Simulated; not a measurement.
# ZnSe, r2SCAN: a self-consistent calculation at fixed positions

Program: an electronic-structure code (development build), plane waves with its own PAW datasets. The cell is a slab in vacuum. It was generated, and needn't be a real material.

## Input

Lengths are in Å, energies in eV and positions fractional. Keys for the starting density, mixing and convergence are left out.

```yaml
crystal:
  lattice:
    - [5.605834, 0.0, 0.0]
    - [0.008766, 3.963971, 0.0]
    - [0.0, 0.0, 12.031084]
  atoms:
    - { symbol: Zn, position: [0.209787, 0.284653, 0.062882] }
    - { symbol: Se, position: [0.475689, 0.765563, 0.061013] }
kpoints:
  mp_grid: { grid: [3, 5, 1], shift: [0.0, 0.5, 0.0] }
magnetization:
  spin_polarized: false
scf:
  occupations: { method: fermi_dirac, width: 0.0382 }
  lower_state_search: "off"
hamiltonian:
  pseudopotentials: { kind: paw }
  xc: r2scan
basis:
  ecutwfc: 500
```

## Result

- Free energy: -8803.1346 eV per cell, -4401.5673 eV per atom (its zero depends on the PAW datasets)
- Energy extrapolated to zero smearing: -8803.1346 eV per cell
- Valence electrons: 28
- k-points at the start of the run: 8
- Spin: not polarised

Electrons near each atom are the smooth valence density's integral over a sphere (radii in Å: Zn 1.40, Se 1.40). The spheres may overlap, only waves up to 11 Å⁻¹ are summed, and the values aren't ionic charges.

| Atom | Electrons |
|---|---|
| Zn 1 | 10.89 |
| Se 2 | 14.89 |

Long-wave Fourier components of the smooth valence density, as its integral over the cell times exp(-iG·r), in electrons:

| h k l | d, Å | Re | Im |
|---|---|---|---|
| 0 0 1 | 12.031 | 25.1 | -10.3 |
| 0 0 2 | 6.016 | 17.8 | -17.5 |
| 1 0 0 | 5.606 | -11.7 | -12.4 |
| 1 0 1 | 5.081 | -15.1 | -6.98 |
| 1 0 -1 | 5.081 | -5.87 | -15.4 |
| 1 0 2 | 4.101 | -15.5 | -0.89 |
| 1 0 -2 | 4.101 | 0.55 | -15.2 |
| 0 0 3 | 4.010 | 8.73 | -20.3 |
| 0 1 0 | 3.964 | -0.79 | 3.60 |
| 0 1 1 | 3.765 | 0.47 | 3.52 |
| 0 1 -1 | 3.765 | -1.90 | 2.90 |
| 0 1 2 | 3.310 | 1.39 | 2.84 |
| 0 1 -2 | 3.310 | -2.44 | 1.70 |
| 1 0 3 | 3.262 | -13.3 | 4.30 |

This state isn't known to be the ground state.
